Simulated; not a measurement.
# Rh2Cr4O8, a composed functional: a self-consistent calculation at fixed positions

Program: an electronic-structure code (development build), plane waves with its own PAW datasets. The cell is a known structure type with other elements put in, then strained and with its atoms displaced. It was generated, and needn't be a real material.

## Input

Lengths are in Å, energies in eV and positions fractional. Keys for the starting density, mixing and convergence are left out.

```yaml
crystal:
  lattice:
    - [0.005896, 4.19793, 4.254264]
    - [4.298036, 0.000426, 4.259733]
    - [4.325126, 4.23049, -0.026665]
  atoms:
    - { symbol: Rh, position: [0.391328, 0.364925, 0.373281] }
    - { symbol: Rh, position: [0.615819, 0.622649, 0.635276] }
    - { symbol: Cr, position: [0.04038, 0.972136, 0.468671] }
    - { symbol: Cr, position: [0.999582, 0.501316, 5.5e-05] }
    - { symbol: Cr, position: [0.005418, 0.995582, 0.021507] }
    - { symbol: Cr, position: [0.516013, 0.972645, 0.014842] }
    - { symbol: O, position: [0.241191, 0.222384, 0.227427] }
    - { symbol: O, position: [0.23293, 0.743664, 0.782451] }
    - { symbol: O, position: [0.203199, 0.248219, 0.798142] }
    - { symbol: O, position: [0.76027, 0.20339, 0.773925] }
    - { symbol: O, position: [0.795006, 0.255576, 0.201218] }
    - { symbol: O, position: [0.761001, 0.775568, 0.73676] }
    - { symbol: O, position: [0.221987, 0.80464, 0.256487] }
    - { symbol: O, position: [0.765783, 0.703345, 0.223555] }
kpoints:
  mp_grid: { grid: [4, 4, 4], shift: [0.5, 0.0, 0.0] }
magnetization:
  spin_polarized: false
scf:
  occupations: { method: fermi_dirac }
  lower_state_search: "off"
hamiltonian:
  pseudopotentials: { kind: paw }
  xc: { exchange: { slater: 0.49, pbe: 0.51 }, correlation: pbe }
basis:
  ecutwfc: 420
```

## Result

- Free energy: -30442.8809 eV per cell, -2174.4915 eV per atom (its zero depends on the PAW datasets)
- Energy extrapolated to zero smearing: -30442.5863 eV per cell
- Valence electrons: 138
- k-points at the start of the run: 32
- Spin: not polarised

Electrons near each atom are the smooth valence density's integral over a sphere (radii in Å: Rh 1.40, Cr 1.40, O 0.95). The spheres may overlap, only waves up to 11 Å⁻¹ are summed, and the values aren't ionic charges.

| Atom | Electrons |
|---|---|
| Rh 1 | 16.15 |
| Rh 2 | 16.50 |
| Cr 3 | 14.54 |
| Cr 4 | 14.34 |
| Cr 5 | 14.06 |
| Cr 6 | 13.87 |
| O 7 | 5.66 |
| O 8 | 5.67 |
| O 9 | 5.63 |
| O 10 | 5.58 |
| O 11 | 5.69 |
| O 12 | 5.63 |
| O 13 | 5.85 |
| O 14 | 5.68 |

Long-wave Fourier components of the smooth valence density, as its integral over the cell times exp(-iG·r), in electrons:

| h k l | d, Å | Re | Im |
|---|---|---|---|
| 0 0 1 | 4.957 | 10.5 | -4.47 |
| 1 1 1 | 4.915 | -9.81 | -3.46 |
| 0 1 0 | 4.915 | 6.95 | 3.28 |
| 1 0 0 | 4.906 | 7.77 | -1.55 |
| 0 1 1 | 4.309 | -1.65 | -6.38 |
| 1 1 0 | 4.270 | 1.55 | -4.69 |
| 1 0 1 | 4.214 | 1.41 | 0.20 |
| 1 0 -1 | 3.040 | 24.0 | 5.29 |
| 1 2 1 | 3.026 | -21.8 | -8.19 |
| 1 1 2 | 3.024 | -23.0 | 6.40 |
| 0 1 -1 | 3.011 | 21.1 | 1.77 |
| 1 -1 0 | 3.001 | 21.1 | -3.77 |
| 2 1 1 | 2.988 | -21.6 | -3.36 |
| 0 1 2 | 2.602 | 27.3 | 1.88 |

This state isn't known to be the ground state.
